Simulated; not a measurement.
# Se2K3NaO8, a composed functional: a self-consistent calculation at fixed positions

Program: an electronic-structure code (development build), plane waves with its own PAW datasets. The cell is a known structure type with other elements put in, at an estimated volume, with no exact symmetry. It was generated, and needn't be a real material.

## Input

Lengths are in Å, energies in eV and positions fractional. Keys for the starting density, mixing and convergence are left out.

```yaml
crystal:
  lattice:
    - [5.77733616, 0.0115728, 0.01744574]
    - [-2.87864608, 5.02525261, 0.01392337]
    - [0.02230802, 0.03343816, 7.35056901]
  atoms:
    - { symbol: Se, position: [0.32048, 0.672181, 0.270118] }
    - { symbol: Se, position: [0.665312, 0.325768, 0.753996] }
    - { symbol: K, position: [0.341995, 0.673974, 0.826349] }
    - { symbol: K, position: [0.701836, 0.350759, 0.176105] }
    - { symbol: K, position: [0.0093, 0.031456, 0.475954] }
    - { symbol: Na, position: [0.991146, 0.004151, 0.012797] }
    - { symbol: O, position: [0.31061, 0.658854, 0.488013] }
    - { symbol: O, position: [0.669732, 0.313637, 0.496532] }
    - { symbol: O, position: [0.171069, 0.355335, 0.223778] }
    - { symbol: O, position: [0.609874, 0.779008, 0.216425] }
    - { symbol: O, position: [0.152219, 0.794531, 0.209637] }
    - { symbol: O, position: [0.369226, 0.185887, 0.830326] }
    - { symbol: O, position: [0.801062, 0.624354, 0.819393] }
    - { symbol: O, position: [0.796349, 0.169972, 0.830062] }
kpoints:
  mp_grid: { grid: [4, 4, 3], shift: [0.0, 0.0, 0.0] }
magnetization:
  spin_polarized: false
scf:
  occupations: { method: tetrahedron }
  lower_state_search: "off"
hamiltonian:
  pseudopotentials: { kind: paw }
  xc: { exchange: rpw86, correlation: vwn5 }
basis:
  ecutwfc: 420
```

## Result

- Free energy: -21962.5687 eV per cell, -1568.7549 eV per atom (its zero depends on the PAW datasets)
- Valence electrons: 116
- k-points at the start of the run: 26
- Spin: not polarised

Electrons near each atom are the smooth valence density's integral over a sphere (radii in Å: Se 1.40, K 1.40, Na 1.40, O 0.95). The spheres may overlap, only waves up to 11 Å⁻¹ are summed, and the values aren't ionic charges.

| Atom | Electrons |
|---|---|
| Se 1 | 19.72 |
| Se 2 | 18.64 |
| K 3 | 7.88 |
| K 4 | 7.93 |
| K 5 | 7.85 |
| Na 6 | 8.41 |
| O 7 | 5.90 |
| O 8 | 5.57 |
| O 9 | 5.89 |
| O 10 | 6.03 |
| O 11 | 6.02 |
| O 12 | 5.92 |
| O 13 | 5.91 |
| O 14 | 5.99 |

Long-wave Fourier components of the smooth valence density, as its integral over the cell times exp(-iG·r), in electrons:

| h k l | d, Å | Re | Im |
|---|---|---|---|
| 0 0 1 | 7.350 | 6.11 | -3.99 |
| 0 1 0 | 5.031 | -10.1 | -1.25 |
| 1 0 0 | 5.019 | -7.11 | 0.58 |
| 1 -1 0 | 5.002 | -12.1 | 1.19 |
| 0 1 1 | 4.169 | 27.3 | -0.09 |
| 1 0 1 | 4.164 | -19.1 | -1.00 |
| 1 -1 1 | 4.136 | 27.1 | -4.06 |
| 0 1 -1 | 4.134 | -18.5 | -2.40 |
| 1 -1 -1 | 4.134 | -16.2 | -2.87 |
| 1 0 -1 | 4.126 | 26.5 | 10.0 |
| 0 0 2 | 3.675 | -29.4 | 11.4 |
| 0 1 2 | 2.981 | 18.8 | -3.63 |
| 1 0 2 | 2.979 | 22.2 | -2.71 |
| 1 -1 2 | 2.963 | 14.9 | -0.70 |

This state isn't known to be the ground state.
